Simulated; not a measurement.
# NaRhRb2F5, RPBE with spin-orbit coupling: a self-consistent calculation at fixed positions

Program: an electronic-structure code (development build), plane waves with its own PAW datasets. The cell is a crystal's, with a point defect. It was generated, and needn't be a real material.

## Input

Lengths are in Å, energies in eV and positions fractional. Keys for the starting density, mixing and convergence are left out.

```yaml
crystal:
  lattice:
    - [-0.182791, 4.265615, 4.18724]
    - [4.181212, -0.098589, 4.103038]
    - [4.161264, 4.161465, -0.078641]
  atoms:
    - { symbol: Na, position: [0.477416, 0.502717, 0.506431] }
    - { symbol: Rh, position: [0.999708, 0.015348, 0.988809] }
    - { symbol: Rb, position: [0.228576, 0.29107, 0.261528] }
    - { symbol: Rb, position: [0.761644, 0.759757, 0.733878] }
    - { symbol: F, position: [0.734748, 0.231182, 0.244575] }
    - { symbol: F, position: [0.265124, 0.767997, 0.732772] }
    - { symbol: F, position: [0.76194, 0.217407, 0.793382] }
    - { symbol: F, position: [0.228491, 0.26331, 0.736645] }
    - { symbol: F, position: [0.778872, 0.773053, 0.22011] }
kpoints:
  mp_grid: { grid: [4, 4, 4], shift: [0.0, 0.0, 0.0] }
magnetization:
  noncollinear: true
  spin_orbit: true
scf:
  occupations: { method: cold, width: 0.1217 }
hamiltonian:
  pseudopotentials: { kind: paw_fr }
  xc: rpbe
total_charge: 1
basis:
  ecutwfc: 420
```

## Result

- Free energy: -18513.3874 eV per cell, -2057.0430 eV per atom (its zero depends on the PAW datasets)
- Energy extrapolated to zero smearing: -18513.3874 eV per cell
- Valence electrons: 78
- k-points at the start of the run: 36
- Spin: spinor wavefunctions, with every site's spin moment under 0.01 μB

Electrons near each atom are the smooth valence density's integral over a sphere (radii in Å: Na 1.40, Rh 1.40, Rb 1.40, F 0.96). The spheres may overlap, only waves up to 11 Å⁻¹ are summed, and the values aren't ionic charges.

| Atom | Electrons |
|---|---|
| Na 1 | 8.49 |
| Rh 2 | 16.43 |
| Rb 3 | 7.46 |
| Rb 4 | 7.46 |
| F 5 | 6.68 |
| F 6 | 6.67 |
| F 7 | 6.71 |
| F 8 | 6.72 |
| F 9 | 6.71 |

Long-wave Fourier components of the smooth valence density, as its integral over the cell times exp(-iG·r), in electrons:

| h k l | d, Å | Re | Im |
|---|---|---|---|
| 1 0 0 | 5.033 | 8.88 | 5.49 |
| 0 1 0 | 4.900 | 7.91 | -7.46 |
| 0 0 1 | 4.874 | 6.79 | 7.69 |
| 1 1 1 | 4.753 | 11.9 | 5.56 |
| 1 0 1 | 4.259 | 27.9 | 5.61 |
| 0 1 1 | 4.257 | 15.1 | -0.17 |
| 1 1 0 | 4.182 | 14.7 | 3.76 |
| 1 -1 0 | 3.085 | 20.3 | 6.34 |
| 1 0 -1 | 3.042 | 9.18 | 4.23 |
| 0 1 -1 | 2.984 | 20.6 | -3.60 |
| 2 1 1 | 2.984 | 20.1 | 2.79 |
| 1 1 2 | 2.942 | 20.1 | 2.05 |
| 1 2 1 | 2.927 | 8.72 | -2.16 |
| 1 -1 -1 | 2.625 | 3.33 | 3.64 |

This state isn't known to be the ground state.
